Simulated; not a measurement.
# Cu2Al2Cl4, PBE0: a self-consistent calculation at fixed positions

Program: an electronic-structure code (development build), plane waves with its own PAW datasets. The cell is a known structure type with other elements put in, then strained and with its atoms displaced. It was generated, and needn't be a real material.

## Input

Lengths are in Å, energies in eV and positions fractional. Keys for the starting density, mixing and convergence are left out.

```yaml
crystal:
  lattice:
    - [-0.010448, 5.616065, 0.001008]
    - [5.615163, -0.010448, 0.020784]
    - [2.782008, 2.801822, -5.520594]
  atoms:
    - { symbol: Cu, position: [0.980824, 0.988454, 0.995301] }
    - { symbol: Cu, position: [0.790563, 0.182334, 0.519394] }
    - { symbol: Al, position: [0.526261, 0.517455, 0.971153] }
    - { symbol: Al, position: [0.23952, 0.748468, 0.495427] }
    - { symbol: Cl, position: [0.342221, 0.418022, 0.696951] }
    - { symbol: Cl, position: [0.615992, 0.108745, 0.22168] }
    - { symbol: Cl, position: [0.900436, 0.874999, 0.74434] }
    - { symbol: Cl, position: [0.124669, 0.585765, 0.281253] }
kpoints:
  mp_grid: { grid: [2, 2, 2], shift: [0, 0, 0] }
magnetization:
  spin_polarized: false
scf:
  occupations: { method: fermi_dirac, width: 0.021 }
hamiltonian:
  pseudopotentials: { kind: paw }
  xc: pbe0
basis:
  ecutwfc: 420
```

## Result

The hybrid ran on the mesh above. Its free energy and density were then corrected to a 4×4×3 mesh, by adding the change that a PBE run showed between the two meshes.

- Free energy: -18644.5934 eV per cell, -2330.5742 eV per atom (its zero depends on the PAW datasets)
- Valence electrons: 72
- k-points at the start of the run: 8
- Spin: not polarised

Electrons near each atom are the smooth valence density's integral over a sphere (radii in Å: Cu 1.40, Al 1.40, Cl 1.28). The spheres may overlap, only waves up to 11 Å⁻¹ are summed, and the values aren't ionic charges.

| Atom | Electrons |
|---|---|
| Cu 1 | 18.40 |
| Cu 2 | 18.47 |
| Al 3 | 1.98 |
| Al 4 | 2.48 |
| Cl 5 | 6.36 |
| Cl 6 | 6.31 |
| Cl 7 | 6.51 |
| Cl 8 | 6.31 |

Long-wave Fourier components of the smooth valence density, as its integral over the cell times exp(-iG·r), in electrons:

| h k l | d, Å | Re | Im |
|---|---|---|---|
| 0 0 1 | 5.531 | -2.02 | 2.77 |
| 0 1 0 | 5.022 | 21.2 | -12.1 |
| 1 0 0 | 5.008 | 20.9 | 15.6 |
| 1 0 1 | 5.007 | 9.08 | -7.33 |
| 0 1 1 | 4.992 | 11.4 | 15.6 |
| 1 -1 0 | 3.978 | 3.22 | 13.6 |
| 1 1 1 | 3.963 | -0.31 | 3.74 |
| 1 -1 1 | 3.237 | 25.4 | 4.20 |
| 1 1 0 | 3.230 | 30.2 | 20.3 |
| 1 -1 -1 | 3.222 | 27.8 | -22.9 |
| 1 1 2 | 3.213 | 33.9 | -11.1 |
| 0 1 -1 | 3.093 | 9.91 | 12.9 |
| 1 0 -1 | 3.083 | 11.1 | -11.8 |
| 1 0 2 | 3.082 | 20.0 | 18.3 |

This state isn't known to be the ground state.
